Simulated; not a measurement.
# F8Zn2Sr2, r2SCAN: a self-consistent calculation at fixed positions

Program: an electronic-structure code (development build), plane waves with its own PAW datasets. The cell matches entry 1529059 of the Crystallography Open Database, at 1.046 times its volume per atom.

## Input

Lengths are in Å, energies in eV and positions fractional. Keys for the starting density, mixing and convergence are left out.

```yaml
crystal:
  lattice:
    - [0.0, 5.52955, 0.0]
    - [5.52955, 0.0, 0.0]
    - [2.764775, 2.764775, -5.915746]
  atoms:
    - { symbol: F, position: [0.227, 0.322, 0.836] }
    - { symbol: F, position: [0.072, 0.187, 0.336] }
    - { symbol: F, position: [0.937, 0.842, 0.836] }
    - { symbol: F, position: [0.592, 0.477, 0.336] }
    - { symbol: F, position: [0.523, 0.928, 0.664] }
    - { symbol: F, position: [0.678, 0.063, 0.164] }
    - { symbol: F, position: [0.813, 0.408, 0.664] }
    - { symbol: F, position: [0.158, 0.773, 0.164] }
    - { symbol: Zn, position: [0.0, 0.0, 0.0] }
    - { symbol: Zn, position: [0.75, 0.25, 0.5] }
    - { symbol: Sr, position: [0.5, 0.5, 0.0] }
    - { symbol: Sr, position: [0.25, 0.75, 0.5] }
kpoints:
  mp_grid: { grid: [4, 4, 3], shift: [0.0, 0.0, 0.0] }
magnetization:
  spin_polarized: false
scf:
  occupations: { method: tetrahedron }
  lower_state_search: "off"
hamiltonian:
  pseudopotentials: { kind: paw }
  xc: r2scan
basis:
  ecutwfc: 500
```

## Result

- Free energy: -20256.3685 eV per cell, -1688.0307 eV per atom (its zero depends on the PAW datasets)
- Valence electrons: 100
- k-points at the start of the run: 26
- Spin: not polarised

Electrons near each atom are the smooth valence density's integral over a sphere (radii in Å: F 0.96, Zn 1.40, Sr 1.40). The spheres may overlap, only waves up to 11 Å⁻¹ are summed, and the values aren't ionic charges.

| Atom | Electrons |
|---|---|
| F 1 | 6.77 |
| F 2 | 6.77 |
| F 3 | 6.77 |
| F 4 | 6.77 |
| F 5 | 6.77 |
| F 6 | 6.77 |
| F 7 | 6.77 |
| F 8 | 6.77 |
| Zn 9 | 12.52 |
| Zn 10 | 12.52 |
| Sr 11 | 7.93 |
| Sr 12 | 7.93 |

Long-wave Fourier components of the smooth valence density, as its integral over the cell times exp(-iG·r), in electrons:

| h k l | d, Å | Re | Im |
|---|---|---|---|
| 0 1 0 | 5.010 | 7.25 | -7.25 |
| 0 1 1 | 5.010 | 7.25 | 7.25 |
| 1 0 0 | 5.010 | 7.25 | 7.25 |
| 1 0 1 | 5.010 | 7.25 | -7.25 |
| 1 1 0 | 3.262 | 28.5 | 0.00 |
| 1 1 2 | 3.262 | 28.5 | 0.00 |
| 1 -1 1 | 3.262 | 28.5 | 0.00 |
| 1 -1 -1 | 3.262 | 28.5 | 0.00 |
| 0 1 2 | 3.211 | 10.1 | -10.1 |
| 0 1 -1 | 3.211 | 10.1 | 10.1 |
| 1 0 2 | 3.211 | 10.1 | 10.1 |
| 1 0 -1 | 3.211 | 10.1 | -10.1 |
| 0 0 2 | 2.958 | 5.04 | 0.00 |
| 0 2 1 | 2.765 | -1.76 | 0.00 |

This state isn't known to be the ground state.
